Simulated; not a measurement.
# Sn2Lu2Pd3Ag, r2SCAN: a self-consistent calculation at fixed positions

Program: an electronic-structure code (development build), plane waves with its own PAW datasets. The cell is a crystal's, with a point defect. It was generated, and needn't be a real material.

## Input

Lengths are in Å, energies in eV and positions fractional. Keys for the starting density, mixing and convergence are left out.

```yaml
crystal:
  lattice:
    - [-3.487482, 0.024028, 3.336926]
    - [3.477275, 0.039162, 3.326719]
    - [0.015134, 7.024613, 0.06319]
  atoms:
    - { symbol: Sn, position: [0.994487, 0.991185, 0.500054] }
    - { symbol: Sn, position: [0.504321, 0.487891, 0.998914] }
    - { symbol: Lu, position: [0.997443, 0.007021, 0.996293] }
    - { symbol: Lu, position: [0.502289, 0.494988, 0.500313] }
    - { symbol: Pd, position: [0.000176, 0.501049, 0.257008] }
    - { symbol: Pd, position: [0.490253, 0.01438, 0.745929] }
    - { symbol: Ag, position: [0.004357, 0.495495, 0.752898] }
    - { symbol: Pd, position: [0.496298, 0.004476, 0.254099] }
kpoints:
  mp_grid: { grid: [4, 4, 3], shift: [0.5, 0.5, 0.5] }
magnetization:
  spin_polarized: false
scf:
  occupations: { method: fermi_dirac, width: 0.0597 }
  lower_state_search: "off"
hamiltonian:
  pseudopotentials: { kind: paw }
  xc: r2scan
basis:
  ecutwfc: 500
```

## Result

- Free energy: -70131.5760 eV per cell, -8766.4470 eV per atom (its zero depends on the PAW datasets)
- Energy extrapolated to zero smearing: -70131.5533 eV per cell
- Valence electrons: 151
- k-points at the start of the run: 24
- Spin: not polarised

Electrons near each atom are the smooth valence density's integral over a sphere (radii in Å: Sn 1.40, Lu 1.40, Pd 1.40, Ag 1.40). The spheres may overlap, only waves up to 11 Å⁻¹ are summed, and the values aren't ionic charges.

| Atom | Electrons |
|---|---|
| Sn 1 | 12.24 |
| Sn 2 | 12.23 |
| Lu 3 | 22.81 |
| Lu 4 | 22.84 |
| Pd 5 | 17.27 |
| Pd 6 | 17.30 |
| Ag 7 | 18.16 |
| Pd 8 | 17.26 |

Long-wave Fourier components of the smooth valence density, as its integral over the cell times exp(-iG·r), in electrons:

| h k l | d, Å | Re | Im |
|---|---|---|---|
| 0 0 1 | 7.024 | -1.27 | 1.61 |
| 1 0 0 | 4.822 | 0.92 | -0.41 |
| 0 1 0 | 4.807 | -0.97 | -3.97 |
| 0 1 1 | 3.998 | 20.4 | -2.13 |
| 1 0 1 | 3.995 | 20.6 | 1.26 |
| 1 0 -1 | 3.956 | 18.7 | -1.31 |
| 0 1 -1 | 3.937 | 17.5 | -0.92 |
| 0 0 2 | 3.512 | 2.62 | 2.59 |
| 1 -1 0 | 3.482 | 2.62 | -2.82 |
| 1 1 0 | 3.331 | 2.48 | 1.55 |
| 1 -1 -1 | 3.125 | 0.44 | 1.55 |
| 1 -1 1 | 3.115 | 1.24 | 0.96 |
| 1 1 1 | 3.032 | 0.72 | -1.59 |
| 1 1 -1 | 2.989 | 1.06 | -0.69 |

This state isn't known to be the ground state.
